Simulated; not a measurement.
# SiGdMn3, a composed functional: a self-consistent calculation at fixed positions

Program: an electronic-structure code (development build), plane waves with its own PAW datasets. The cell is a known structure type with other elements put in, at an estimated volume. It was generated, and needn't be a real material.

## Input

Lengths are in Å, energies in eV and positions fractional. Keys for the starting density, mixing and convergence are left out.

```yaml
crystal:
  lattice:
    - [4.43091373, 0.0, 0.0]
    - [0.0, 4.43091373, 0.0]
    - [0.0, 0.0, 4.43091373]
  atoms:
    - { symbol: Si, position: [0.5, 0.5, 0.5] }
    - { symbol: Gd, position: [0.0, 0.0, 0.0], spin: 7.0 }
    - { symbol: Mn, position: [0.0, 0.5, 0.5], spin: 4.5 }
    - { symbol: Mn, position: [0.5, 0.0, 0.5], spin: 4.5 }
    - { symbol: Mn, position: [0.5, 0.5, 0.0], spin: 4.5 }
kpoints:
  mp_grid: { grid: [4, 4, 4], shift: [0, 0, 0] }
magnetization:
  spin_polarized: true
scf:
  occupations: { method: gaussian, width: 0.068 }
hamiltonian:
  pseudopotentials: { kind: paw }
  xc:
    exchange: pbe
    correlation: pbe
    exx: { coeff: 0.288, omega: 0.334 }
basis:
  ecutwfc: 420
```

## Result

- Free energy: -21664.2513 eV per cell, -4332.8503 eV per atom (its zero depends on the PAW datasets)
- Energy extrapolated to zero smearing: -21664.2478 eV per cell
- Valence electrons: 67
- k-points at the start of the run: 10
- Spin: collinear
- Total spin moment of the cell: about 3.2 μB

Electrons near each atom are the smooth valence density's integral over a sphere (radii in Å: Si 1.40, Gd 1.40, Mn 1.40). The spheres may overlap, only waves up to 11 Å⁻¹ are summed, and the values aren't ionic charges. The spin moments are the program's own, from other spheres that don't overlap.

| Atom | Electrons | Spin moment, μB |
|---|---|---|
| Si 1 | 4.52 | -0.11 |
| Gd 2 | 15.73 | -7.48 |
| Mn 3 | 14.54 | 3.52 |
| Mn 4 | 14.51 | 3.62 |
| Mn 5 | 14.51 | 3.62 |

Long-wave Fourier components of the smooth valence density, as its integral over the cell times exp(-iG·r), in electrons:

| h k l | d, Å | Re | Im |
|---|---|---|---|
| 0 0 1 | 4.431 | -1.35 | 0.00 |
| 0 1 0 | 4.431 | -1.35 | 0.00 |
| 1 0 0 | 4.431 | -1.29 | 0.00 |
| 0 1 1 | 3.133 | 1.43 | 0.00 |
| 0 1 -1 | 3.133 | 1.43 | 0.00 |
| 1 0 1 | 3.133 | 1.39 | 0.00 |
| 1 0 -1 | 3.133 | 1.39 | 0.00 |
| 1 1 0 | 3.133 | 1.39 | 0.00 |
| 1 -1 0 | 3.133 | 1.39 | 0.00 |
| 1 1 1 | 2.558 | 36.1 | 0.00 |
| 1 1 -1 | 2.558 | 36.1 | 0.00 |
| 1 -1 1 | 2.558 | 36.1 | 0.00 |
| 1 -1 -1 | 2.558 | 36.1 | 0.00 |
| 0 0 2 | 2.216 | 32.5 | 0.00 |

This state isn't known to be the ground state.
